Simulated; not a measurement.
# Cr2F6, r2SCAN: a self-consistent calculation at fixed positions

Program: an electronic-structure code (development build), plane waves with its own PAW datasets. The cell matches entry 2102655 of the Crystallography Open Database, at 1.029 times its volume per atom.

## Input

Lengths are in Å, energies in eV and positions fractional. Keys for the starting density, mixing and convergence are left out.

```yaml
crystal:
  lattice:
    - [2.41589143, 1.39481638, 4.45453834]
    - [-2.41589143, 1.39481638, 4.45453834]
    - [0.0, -2.78963276, 4.45453834]
  atoms:
    - { symbol: Cr, position: [0.0, 0.0, 0.0] }
    - { symbol: Cr, position: [0.5, 0.5, 0.5] }
    - { symbol: F, position: [0.8919, 0.6081, 0.25] }
    - { symbol: F, position: [0.25, 0.8919, 0.6081] }
    - { symbol: F, position: [0.6081, 0.25, 0.8919] }
    - { symbol: F, position: [0.1081, 0.3919, 0.75] }
    - { symbol: F, position: [0.75, 0.1081, 0.3919] }
    - { symbol: F, position: [0.3919, 0.75, 0.1081] }
kpoints:
  mp_grid: { grid: [5, 5, 5], shift: [0.0, 0.0, 0.0] }
magnetization:
  spin_polarized: true
scf:
  occupations: { method: fermi_dirac }
hamiltonian:
  pseudopotentials: { kind: paw }
  xc: r2scan
basis:
  ecutwfc: 500
```

## Result

- Free energy: -11631.3799 eV per cell, -1453.9225 eV per atom (its zero depends on the PAW datasets)
- Energy extrapolated to zero smearing: -11631.3799 eV per cell
- Valence electrons: 70
- k-points at the start of the run: 63 (the crystal's symmetry wasn't imposed)
- Spin: collinear
- Total spin moment of the cell: about 0.0 μB

Electrons near each atom are the smooth valence density's integral over a sphere (radii in Å: Cr 1.40, F 0.96). The spheres may overlap, only waves up to 11 Å⁻¹ are summed, and the values aren't ionic charges. The spin moments are the program's own, from other spheres that don't overlap.

| Atom | Electrons | Spin moment, μB |
|---|---|---|
| Cr 1 | 14.17 | -2.38 |
| Cr 2 | 14.17 | 2.38 |
| F 3 | 6.79 | 0.00 |
| F 4 | 6.79 | 0.00 |
| F 5 | 6.79 | 0.00 |
| F 6 | 6.79 | 0.00 |
| F 7 | 6.79 | 0.00 |
| F 8 | 6.79 | 0.00 |

Long-wave Fourier components of the smooth valence density, as its integral over the cell times exp(-iG·r), in electrons:

| h k l | d, Å | Re | Im |
|---|---|---|---|
| 1 1 0 | 3.546 | 23.0 | 0.00 |
| 0 1 1 | 3.546 | 23.0 | 0.00 |
| 1 0 1 | 3.546 | 23.0 | 0.00 |
| 1 1 2 | 2.611 | 14.1 | 0.00 |
| 1 2 1 | 2.611 | 14.1 | 0.00 |
| 2 1 1 | 2.611 | 14.1 | 0.00 |
| 0 1 -1 | 2.416 | 1.84 | 0.00 |
| 1 0 -1 | 2.416 | 1.84 | 0.00 |
| 1 -1 0 | 2.416 | 1.84 | 0.00 |
| 2 2 2 | 2.227 | -12.0 | 0.00 |
| 1 0 2 | 2.124 | -21.6 | 0.00 |
| 0 1 2 | 2.124 | 21.6 | 0.00 |
| 1 2 0 | 2.124 | 21.6 | 0.00 |
| 2 1 0 | 2.124 | -21.6 | 0.00 |

This state isn't known to be the ground state.
